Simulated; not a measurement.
# Ba2CuWO6Li4Cr2Cl8, a composed functional +U: a self-consistent calculation at fixed positions

Program: an electronic-structure code (development build), plane waves with its own PAW datasets. The cell is a stack of two films. It was generated, and needn't be a real material.

## Input

Lengths are in Å, energies in eV and positions fractional. Keys for the starting density, mixing and convergence are left out.

```yaml
crystal:
  lattice:
    - [6.715878, -0.170117, -0.045937]
    - [3.204995, -5.855795, -0.019734]
    - [-0.082591, -0.002567, 12.341961]
  atoms:
    - { symbol: Ba, position: [0.083397, 0.444998, 0.039576] }
    - { symbol: Ba, position: [0.430018, 0.78122, 0.182641] }
    - { symbol: Cu, position: [0.755176, 0.128651, 0.109674] }
    - { symbol: W, position: [0.027888, 0.474676, 0.276302] }
    - { symbol: O, position: [0.877865, 0.288545, 0.18663] }
    - { symbol: O, position: [0.930911, 0.784111, 0.196059] }
    - { symbol: O, position: [0.60578, 0.906266, 0.048081] }
    - { symbol: O, position: [0.579065, 0.440407, 0.048762] }
    - { symbol: O, position: [0.355472, 0.339468, 0.197699] }
    - { symbol: O, position: [0.140206, 0.935292, 0.049313] }
    - { symbol: Li, position: [0.51013, 0.55826, 0.898903] }
    - { symbol: Li, position: [0.362572, 0.760102, 0.494489] }
    - { symbol: Li, position: [0.935142, 0.163529, 0.686287] }
    - { symbol: Li, position: [0.444373, 0.184875, 0.700282] }
    - { symbol: Cr, position: [0.751053, 0.997162, 0.359868] }
    - { symbol: Cr, position: [0.952675, 0.670267, 0.696669] }
    - { symbol: Cl, position: [0.092546, 0.346133, 0.542546] }
    - { symbol: Cl, position: [0.297407, 0.971475, 0.863789] }
    - { symbol: Cl, position: [0.835941, 0.962003, 0.837709] }
    - { symbol: Cl, position: [0.584351, 0.334571, 0.525335] }
    - { symbol: Cl, position: [0.0882, 0.810274, 0.546883] }
    - { symbol: Cl, position: [0.598601, 0.844541, 0.524004] }
    - { symbol: Cl, position: [0.811386, 0.4605, 0.851889] }
    - { symbol: Cl, position: [0.311978, 0.431762, 0.848251] }
kpoints:
  mp_grid: { grid: [3, 3, 2], shift: [0.5, 0.0, 0.5] }
magnetization:
  spin_polarized: false
scf:
  occupations: { method: fermi_dirac }
  lower_state_search: "off"
hamiltonian:
  pseudopotentials: { kind: paw }
  xc: { exchange: { rpw86: 0.19, slater: 0.81 }, correlation: lda }
  hubbard:
    projectors: all-electron-ortho-atomic
    sites:
      - { species: Cr, l: d, u_eff: 5.84 }
      - { species: Cu, l: d, u_eff: 2.99 }
      - { species: W, l: d, u_eff: 2.86 }
basis:
  ecutwfc: 420
```

## Result

- Free energy: -47762.3282 eV per cell, -1990.0970 eV per atom (its zero depends on the PAW datasets)
- Energy extrapolated to zero smearing: -47762.0823 eV per cell
- Valence electrons: 185
- k-points at the start of the run: 9
- Spin: not polarised

Electrons near each atom are the smooth valence density's integral over a sphere (radii in Å: Ba 1.40, Cu 1.40, W 1.40, O 0.95, Li 1.40, Cr 1.40, Cl 1.28). The spheres may overlap, only waves up to 11 Å⁻¹ are summed, and the values aren't ionic charges.

| Atom | Electrons |
|---|---|
| Ba 1 | 7.43 |
| Ba 2 | 7.45 |
| Cu 3 | 18.60 |
| W 4 | 12.05 |
| O 5 | 5.48 |
| O 6 | 5.48 |
| O 7 | 5.35 |
| O 8 | 5.46 |
| O 9 | 5.45 |
| O 10 | 5.36 |
| Li 11 | 4.19 |
| Li 12 | 4.09 |
| Li 13 | 2.47 |
| Li 14 | 2.53 |
| Cr 15 | 12.45 |
| Cr 16 | 12.71 |
| Cl 17 | 6.17 |
| Cl 18 | 6.05 |
| Cl 19 | 6.16 |
| Cl 20 | 6.17 |
| Cl 21 | 6.33 |
| Cl 22 | 6.24 |
| Cl 23 | 6.29 |
| Cl 24 | 6.31 |

Eigenvalues of the Hubbard occupation matrices (for one spin):

- Cu 3 3d: 0.81 0.95 0.98 0.99 0.99
- W 4 5d: 0.24 0.26 0.34 0.40 0.92
- Cr 15 3d: 0.05 0.09 0.11 0.98 0.99
- Cr 16 3d: 0.05 0.09 0.17 0.99 0.99

Long-wave Fourier components of the smooth valence density, as its integral over the cell times exp(-iG·r), in electrons:

| h k l | d, Å | Re | Im |
|---|---|---|---|
| 0 0 1 | 12.341 | 22.3 | -20.7 |
| 0 0 2 | 6.171 | -2.71 | -27.1 |
| 1 0 0 | 5.809 | 20.1 | 26.1 |
| 1 1 0 | 5.803 | -4.59 | 29.3 |
| 0 1 0 | 5.773 | 2.72 | -2.40 |
| 1 0 -1 | 5.281 | -19.3 | 2.36 |
| 1 1 -1 | 5.274 | 7.19 | -1.35 |
| 1 0 1 | 5.232 | 8.75 | 4.95 |
| 0 1 1 | 5.231 | -11.4 | -21.0 |
| 1 1 1 | 5.229 | 21.2 | -10.8 |
| 0 1 -1 | 5.227 | 14.1 | -3.64 |
| 1 0 -2 | 4.256 | -27.9 | 4.28 |
| 1 1 -2 | 4.251 | 12.0 | -1.12 |
| 0 1 2 | 4.218 | 5.73 | -3.93 |

A later search on this cell and these settings reached a state 1.9 meV per atom lower, so the state above isn't the ground state.
